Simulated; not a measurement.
# CdNi3F, r2SCAN: a self-consistent calculation at fixed positions

Program: an electronic-structure code (development build), plane waves with its own PAW datasets. The cell is a known structure type with other elements put in, then strained and with its atoms displaced. It was generated, and needn't be a real material.

## Input

Lengths are in Å, energies in eV and positions fractional. Keys for the starting density, mixing and convergence are left out.

```yaml
crystal:
  lattice:
    - [3.913122, -0.009165, -0.051527]
    - [-0.009165, 3.973723, 0.014537]
    - [-0.051527, 0.014537, 3.985731]
  atoms:
    - { symbol: Cd, position: [0.991891, 0.994143, 0.991736] }
    - { symbol: Ni, position: [0.970855, 0.493053, 0.509234] }
    - { symbol: Ni, position: [0.53811, 0.967378, 0.523181] }
    - { symbol: Ni, position: [0.505169, 0.494894, 0.063811] }
    - { symbol: F, position: [0.445391, 0.469032, 0.506709] }
kpoints:
  mp_grid: { grid: [5, 5, 5], shift: [0.5, 0.5, 0.5] }
magnetization:
  spin_polarized: false
scf:
  occupations: { method: fermi_dirac }
  lower_state_search: "off"
hamiltonian:
  pseudopotentials: { kind: paw }
  xc: r2scan
basis:
  ecutwfc: 500
```

## Result

- Free energy: -26609.7320 eV per cell, -5321.9464 eV per atom (its zero depends on the PAW datasets)
- Energy extrapolated to zero smearing: -26609.6654 eV per cell
- Valence electrons: 81
- k-points at the start of the run: 63
- Spin: not polarised

Electrons near each atom are the smooth valence density's integral over a sphere (radii in Å: Cd 1.40, Ni 1.38, F 0.96). The spheres may overlap, only waves up to 11 Å⁻¹ are summed, and the values aren't ionic charges.

| Atom | Electrons |
|---|---|
| Cd 1 | 18.86 |
| Ni 2 | 17.86 |
| Ni 3 | 17.69 |
| Ni 4 | 17.91 |
| F 5 | 6.89 |

Long-wave Fourier components of the smooth valence density, as its integral over the cell times exp(-iG·r), in electrons:

| h k l | d, Å | Re | Im |
|---|---|---|---|
| 0 0 1 | 3.985 | -6.37 | -1.78 |
| 0 1 0 | 3.974 | -5.52 | 1.41 |
| 1 0 0 | 3.912 | -4.82 | 5.74 |
| 1 0 -1 | 2.829 | 5.52 | -7.31 |
| 0 1 1 | 2.824 | 5.50 | 5.75 |
| 0 1 -1 | 2.804 | 6.46 | -7.77 |
| 1 -1 0 | 2.794 | 5.95 | 3.95 |
| 1 1 0 | 2.781 | 4.17 | 1.23 |
| 1 0 1 | 2.756 | 4.62 | 1.75 |
| 1 -1 -1 | 2.314 | 40.2 | 1.44 |
| 1 1 -1 | 2.295 | 40.6 | 7.03 |
| 1 1 1 | 2.267 | 40.1 | -5.34 |
| 1 -1 1 | 2.263 | 37.6 | -10.5 |
| 0 0 2 | 1.992 | 40.9 | -11.3 |

This state isn't known to be the ground state.
